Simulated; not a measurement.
# Na8Co2O6, PBE +U: a self-consistent calculation at fixed positions

Program: an electronic-structure code (development build), plane waves with its own PAW datasets. The cell is strained, with displaced atoms. It was generated, and needn't be a real material.

## Input

Lengths are in Å, energies in eV and positions fractional. Keys for the starting density, mixing and convergence are left out.

```yaml
crystal:
  lattice:
    - [8.22289, -0.024145, -0.003704]
    - [-2.292366, 5.833209, 0.112679]
    - [0.007203, -2.773971, 4.998487]
  atoms:
    - { symbol: Na, position: [0.295361, 0.8065, 0.732691] }
    - { symbol: Na, position: [0.090568, 0.651058, 0.192036] }
    - { symbol: Na, position: [0.218443, 0.290308, 0.635015] }
    - { symbol: Co, position: [0.999898, 0.99361, 0.020413], spin: 3.0 }
    - { symbol: O, position: [0.873844, 0.661021, 0.98705] }
    - { symbol: O, position: [0.542599, 0.921657, 0.578735] }
    - { symbol: O, position: [0.082136, 0.317287, 0.321189] }
    - { symbol: Na, position: [0.804102, 0.816288, 0.377585] }
    - { symbol: Na, position: [0.60851, 0.659425, 0.772528] }
    - { symbol: Na, position: [0.367926, 0.454593, 0.205694] }
    - { symbol: Na, position: [0.69765, 0.257351, 0.955628] }
    - { symbol: O, position: [0.373416, 0.662295, 0.009646] }
    - { symbol: O, position: [0.035499, 0.906862, 0.679755] }
    - { symbol: O, position: [0.600444, 0.344034, 0.330139] }
    - { symbol: Na, position: [0.892323, 0.464284, 0.545104] }
    - { symbol: Co, position: [0.499864, 0.991721, 0.311026], spin: -3.0 }
kpoints:
  mp_grid: { grid: [3, 4, 4], shift: [0.0, 0.5, 0.5] }
magnetization:
  spin_polarized: true
scf:
  occupations: { method: fermi_dirac }
hamiltonian:
  pseudopotentials: { kind: paw }
  xc: pbe
  hubbard:
    sites: [{ species: Co, l: d, u_eff: 4.6 }]
    projectors: all-electron-ortho-atomic
basis:
  ecutwfc: 420
```

## Result

- Free energy: -25548.6019 eV per cell, -1596.7876 eV per atom (its zero depends on the PAW datasets)
- Energy extrapolated to zero smearing: -25548.6018 eV per cell
- Valence electrons: 142
- k-points at the start of the run: 24
- Spin: collinear
- Total spin moment of the cell: about 0.0 μB

Electrons near each atom are the smooth valence density's integral over a sphere (radii in Å: Na 1.40, Co 1.39, O 0.95). The spheres may overlap, only waves up to 11 Å⁻¹ are summed, and the values aren't ionic charges. The spin moments are the program's own, from other spheres that don't overlap.

| Atom | Electrons | Spin moment, μB |
|---|---|---|
| Na 1 | 8.43 | 0.00 |
| Na 2 | 8.42 | 0.00 |
| Na 3 | 8.43 | 0.00 |
| Co 4 | 17.12 | 2.32 |
| O 5 | 5.67 | 0.10 |
| O 6 | 5.64 | -0.11 |
| O 7 | 5.63 | 0.12 |
| Na 8 | 8.45 | 0.00 |
| Na 9 | 8.37 | 0.00 |
| Na 10 | 8.56 | 0.00 |
| Na 11 | 8.51 | 0.00 |
| O 12 | 5.66 | -0.08 |
| O 13 | 5.63 | 0.11 |
| O 14 | 5.58 | -0.12 |
| Na 15 | 8.52 | 0.00 |
| Co 16 | 16.83 | -2.33 |

Long-wave Fourier components of the smooth valence density, as its integral over the cell times exp(-iG·r), in electrons:

| h k l | d, Å | Re | Im |
|---|---|---|---|
| 1 0 0 | 7.506 | 1.25 | 0.26 |
| 1 -1 0 | 5.396 | -0.37 | 0.70 |
| 0 1 0 | 5.149 | 7.74 | 15.2 |
| 0 0 1 | 5.051 | 2.34 | -12.5 |
| 0 1 -1 | 4.945 | 9.66 | 6.68 |
| 1 0 -1 | 4.615 | 10.9 | -6.00 |
| 1 -1 1 | 4.588 | 14.7 | 5.16 |
| 2 -1 0 | 3.879 | 42.5 | -14.3 |
| 1 0 1 | 3.865 | 11.8 | 4.49 |
| 1 1 -1 | 3.785 | 14.5 | -3.97 |
| 2 0 0 | 3.753 | 21.8 | -2.06 |
| 1 1 0 | 3.613 | -1.70 | 3.05 |
| 2 -1 1 | 3.341 | 19.4 | -15.7 |
| 2 0 -1 | 3.329 | 0.24 | 23.3 |

This state isn't known to be the ground state.
